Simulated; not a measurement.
# Pt3NbK, r2SCAN: a self-consistent calculation at fixed positions

Program: an electronic-structure code (development build), plane waves with its own PAW datasets. The cell is a known structure type with other elements put in, at an estimated volume. It was generated, and needn't be a real material.

## Input

Lengths are in Å, energies in eV and positions fractional. Keys for the starting density, mixing and convergence are left out.

```yaml
crystal:
  lattice:
    - [4.182243, 0.0, 0.0]
    - [0.0, 4.182243, 0.0]
    - [0.0, 0.0, 5.298206]
  atoms:
    - { symbol: Pt, position: [0.0, 0.5, 0.5] }
    - { symbol: Pt, position: [0.5, 0.0, 0.5] }
    - { symbol: Nb, position: [0.5, 0.5, 0.665] }
    - { symbol: K, position: [0.0, 0.0, 0.0] }
    - { symbol: Pt, position: [0.5, 0.5, 0.1076] }
kpoints:
  mp_grid: { grid: [4, 4, 4], shift: [0.0, 0.0, 0.5] }
magnetization:
  spin_polarized: false
scf:
  occupations: { method: gaussian, width: 0.0888 }
  lower_state_search: "off"
hamiltonian:
  pseudopotentials: { kind: paw }
  xc: r2scan
basis:
  ecutwfc: 500
```

## Result

- Free energy: -43713.8561 eV per cell, -8742.7712 eV per atom (its zero depends on the PAW datasets)
- Energy extrapolated to zero smearing: -43713.8520 eV per cell
- Valence electrons: 76
- k-points at the start of the run: 12
- Spin: not polarised

Electrons near each atom are the smooth valence density's integral over a sphere (radii in Å: Pt 1.40, Nb 1.40, K 1.40). The spheres may overlap, only waves up to 11 Å⁻¹ are summed, and the values aren't ionic charges.

| Atom | Electrons |
|---|---|
| Pt 1 | 17.45 |
| Pt 2 | 17.45 |
| Nb 3 | 12.73 |
| K 4 | 8.03 |
| Pt 5 | 17.22 |

Long-wave Fourier components of the smooth valence density, as its integral over the cell times exp(-iG·r), in electrons:

| h k l | d, Å | Re | Im |
|---|---|---|---|
| 0 0 1 | 5.298 | -16.4 | -0.60 |
| 0 1 0 | 4.182 | -16.3 | 0.00 |
| 1 0 0 | 4.182 | -16.3 | 0.00 |
| 0 1 1 | 3.283 | -0.03 | 0.93 |
| 0 1 -1 | 3.283 | -0.03 | -0.93 |
| 1 0 1 | 3.283 | -0.03 | 0.93 |
| 1 0 -1 | 3.283 | -0.03 | -0.93 |
| 1 1 0 | 2.957 | 0.97 | 0.00 |
| 1 -1 0 | 2.957 | 0.97 | 0.00 |
| 0 0 2 | 2.649 | 23.0 | -14.9 |
| 1 1 1 | 2.582 | 27.3 | -0.99 |
| 1 1 -1 | 2.582 | 27.3 | 0.99 |
| 1 -1 1 | 2.582 | 27.3 | -0.99 |
| 1 -1 -1 | 2.582 | 27.3 | 0.99 |

This state isn't known to be the ground state.
